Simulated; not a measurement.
# Se2Li4, a composed functional: a self-consistent calculation at fixed positions

Program: an electronic-structure code (development build), plane waves with its own PAW datasets. The cell is strained, with displaced atoms. It was generated, and needn't be a real material.

## Input

Lengths are in Å, energies in eV and positions fractional. Keys for the starting density, mixing and convergence are left out.

```yaml
crystal:
  lattice:
    - [-6.215062, 3.083394, 3.108525]
    - [3.057991, -0.053332, 3.062776]
    - [3.083328, 3.113656, -0.078669]
  atoms:
    - { symbol: Se, position: [0.947732, 0.956982, 0.039978] }
    - { symbol: Se, position: [0.517346, 0.436529, 0.530163] }
    - { symbol: Li, position: [0.145576, 0.273477, 0.390629] }
    - { symbol: Li, position: [0.624539, 0.852588, 0.94008] }
    - { symbol: Li, position: [0.364153, 0.182336, 0.102066] }
    - { symbol: Li, position: [0.86977, 0.552294, 0.714905] }
kpoints:
  mp_grid: { grid: [2, 3, 3], shift: [0, 0, 0] }
magnetization:
  spin_polarized: false
scf:
  occupations: { method: methfessel_paxton, width: 0.0118 }
hamiltonian:
  pseudopotentials: { kind: paw }
  xc:
    exchange: pbe
    correlation: pbe
    exx: { coeff: 0.394, omega: 0.259 }
basis:
  ecutwfc: 420
```

## Result

The hybrid ran on the mesh above. Its free energy and density were then corrected to a 3×5×5 mesh, by adding the change that a PBE run showed between the two meshes.

- Free energy: -11769.4630 eV per cell, -1961.5772 eV per atom (its zero depends on the PAW datasets)
- Valence electrons: 44
- k-points at the start of the run: 10
- Spin: not polarised

Electrons near each atom are the smooth valence density's integral over a sphere (radii in Å: Se 1.40, Li 1.40). The spheres may overlap, only waves up to 11 Å⁻¹ are summed, and the values aren't ionic charges.

| Atom | Electrons |
|---|---|
| Se 1 | 15.14 |
| Se 2 | 15.13 |
| Li 3 | 2.61 |
| Li 4 | 2.90 |
| Li 5 | 2.61 |
| Li 6 | 2.81 |

Long-wave Fourier components of the smooth valence density, as its integral over the cell times exp(-iG·r), in electrons:

| h k l | d, Å | Re | Im |
|---|---|---|---|
| 1 0 0 | 7.144 | -0.88 | 6.24 |
| 0 0 1 | 3.789 | 1.32 | -0.53 |
| 0 1 0 | 3.744 | 0.40 | -3.15 |
| 1 -1 -1 | 3.694 | -0.80 | 9.50 |
| 1 0 -1 | 3.636 | 22.8 | 7.94 |
| 1 -1 0 | 3.596 | 24.5 | -5.43 |
| 2 0 0 | 3.572 | 20.7 | 4.90 |
| 0 1 1 | 3.515 | 22.7 | 2.45 |
| 1 0 1 | 3.118 | 15.0 | -0.69 |
| 1 1 0 | 3.092 | 13.0 | 8.00 |
| 2 -1 -1 | 3.089 | 12.5 | 1.90 |
| 2 0 -1 | 2.877 | -2.71 | 8.99 |
| 2 -1 0 | 2.858 | 0.46 | 7.62 |
| 1 1 1 | 2.798 | -1.37 | 3.24 |

This state isn't known to be the ground state.
